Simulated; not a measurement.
# NiInZn, r2SCAN: a self-consistent calculation at fixed positions

Program: an electronic-structure code (development build), plane waves with its own PAW datasets. The cell is a known structure type with other elements put in, then strained and with its atoms displaced. It was generated, and needn't be a real material.

## Input

Lengths are in Å, energies in eV and positions fractional. Keys for the starting density, mixing and convergence are left out.

```yaml
crystal:
  lattice:
    - [-0.041578, 2.910157, 2.973549]
    - [2.991542, 0.024001, 2.90797]
    - [3.060036, 2.913072, -0.044493]
  atoms:
    - { symbol: Ni, position: [0.475587, 0.469913, 0.514993] }
    - { symbol: In, position: [0.281804, 0.222061, 0.235013] }
    - { symbol: Zn, position: [0.024317, 0.032999, 0.92252] }
kpoints:
  mp_grid: { grid: [5, 5, 5], shift: [0.5, 0.5, 0.5] }
magnetization:
  spin_polarized: false
scf:
  occupations: { method: cold, width: 0.0921 }
  lower_state_search: "off"
hamiltonian:
  pseudopotentials: { kind: paw }
  xc: r2scan
basis:
  ecutwfc: 500
```

## Result

- Free energy: -14781.6961 eV per cell, -4927.2320 eV per atom (its zero depends on the PAW datasets)
- Energy extrapolated to zero smearing: -14781.6963 eV per cell
- Valence electrons: 43
- k-points at the start of the run: 63
- Spin: not polarised

Electrons near each atom are the smooth valence density's integral over a sphere (radii in Å: Ni 1.38, In 1.40, Zn 1.40). The spheres may overlap, only waves up to 11 Å⁻¹ are summed, and the values aren't ionic charges.

| Atom | Electrons |
|---|---|
| Ni 1 | 17.60 |
| In 2 | 11.88 |
| Zn 3 | 11.42 |

Long-wave Fourier components of the smooth valence density, as its integral over the cell times exp(-iG·r), in electrons:

| h k l | d, Å | Re | Im |
|---|---|---|---|
| 0 0 1 | 3.469 | -5.67 | -2.77 |
| 1 0 0 | 3.466 | -7.09 | -11.9 |
| 1 1 1 | 3.404 | -5.65 | 5.89 |
| 0 1 0 | 3.367 | -3.90 | -12.7 |
| 0 1 1 | 3.045 | 14.4 | 1.59 |
| 1 1 0 | 2.962 | 13.1 | 1.80 |
| 1 0 1 | 2.900 | 13.9 | 4.30 |
| 1 0 -1 | 2.163 | 21.3 | -2.82 |
| 1 1 2 | 2.110 | 21.3 | 6.33 |
| 1 -1 0 | 2.090 | 22.2 | -1.87 |
| 1 2 1 | 2.085 | 21.3 | 5.29 |
| 2 1 1 | 2.080 | 21.5 | 3.43 |
| 0 1 -1 | 2.064 | 20.3 | -0.76 |
| 0 1 2 | 1.845 | -7.02 | 7.99 |

This state isn't known to be the ground state.
